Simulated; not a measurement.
# Cs3GaF6, r2SCAN50: a self-consistent calculation at fixed positions

Program: an electronic-structure code (development build), plane waves with its own PAW datasets. The cell is strained, with displaced atoms. It was generated, and needn't be a real material.

## Input

Lengths are in Å, energies in eV and positions fractional. Keys for the starting density, mixing and convergence are left out.

```yaml
crystal:
  lattice:
    - [7.8e-05, 4.736933, 4.691686]
    - [4.76367, 0.007962, 4.683801]
    - [4.776627, 4.742005, -0.004994]
  atoms:
    - { symbol: Cs, position: [0.760742, 0.786385, 0.744979] }
    - { symbol: Cs, position: [0.254773, 0.237514, 0.269827] }
    - { symbol: Cs, position: [0.014597, 0.992612, 0.995262] }
    - { symbol: Ga, position: [0.459758, 0.539536, 0.49348] }
    - { symbol: F, position: [0.277003, 0.678423, 0.722682] }
    - { symbol: F, position: [0.684935, 0.320841, 0.703879] }
    - { symbol: F, position: [0.714523, 0.289679, 0.299858] }
    - { symbol: F, position: [0.258323, 0.706756, 0.310794] }
    - { symbol: F, position: [0.690261, 0.708479, 0.294119] }
    - { symbol: F, position: [0.268948, 0.303947, 0.705331] }
kpoints:
  mp_grid: { grid: [2, 2, 2], shift: [0, 0, 0] }
magnetization:
  spin_polarized: false
scf:
  occupations: { method: fermi_dirac }
hamiltonian:
  pseudopotentials: { kind: paw }
  xc: r2scan50
basis:
  ecutwfc: 500
```

## Result

The hybrid ran on the mesh above. Its free energy and density were then corrected to a 4×4×4 mesh, by adding the change that an r2SCAN run showed between the two meshes.

- Free energy: -25713.2805 eV per cell, -2571.3280 eV per atom (its zero depends on the PAW datasets)
- Valence electrons: 82
- k-points at the start of the run: 8
- Spin: not polarised

Electrons near each atom are the smooth valence density's integral over a sphere (radii in Å: Cs 1.40, Ga 1.40, F 0.96). The spheres may overlap, only waves up to 11 Å⁻¹ are summed, and the values aren't ionic charges.

| Atom | Electrons |
|---|---|
| Cs 1 | 6.67 |
| Cs 2 | 6.67 |
| Cs 3 | 6.73 |
| Ga 4 | 13.01 |
| F 5 | 6.83 |
| F 6 | 6.76 |
| F 7 | 6.75 |
| F 8 | 6.81 |
| F 9 | 6.79 |
| F 10 | 6.78 |

Long-wave Fourier components of the smooth valence density, as its integral over the cell times exp(-iG·r), in electrons:

| h k l | d, Å | Re | Im |
|---|---|---|---|
| 0 0 1 | 5.472 | -17.1 | 0.26 |
| 1 0 0 | 5.465 | -13.1 | -4.21 |
| 1 1 1 | 5.465 | -17.4 | -1.14 |
| 0 1 0 | 5.452 | -15.8 | 2.78 |
| 0 1 1 | 4.770 | 20.2 | -2.93 |
| 1 0 1 | 4.736 | 19.8 | 3.39 |
| 1 1 0 | 4.690 | 20.0 | 2.96 |
| 1 1 2 | 3.365 | 12.4 | 0.52 |
| 1 -1 0 | 3.356 | 11.2 | 4.26 |
| 1 0 -1 | 3.349 | 10.7 | 1.79 |
| 1 2 1 | 3.340 | 12.8 | -5.80 |
| 2 1 1 | 3.333 | 10.7 | -2.87 |
| 0 1 -1 | 3.331 | 12.3 | 0.01 |
| 0 1 2 | 2.874 | -3.85 | 2.16 |

This state isn't known to be the ground state.
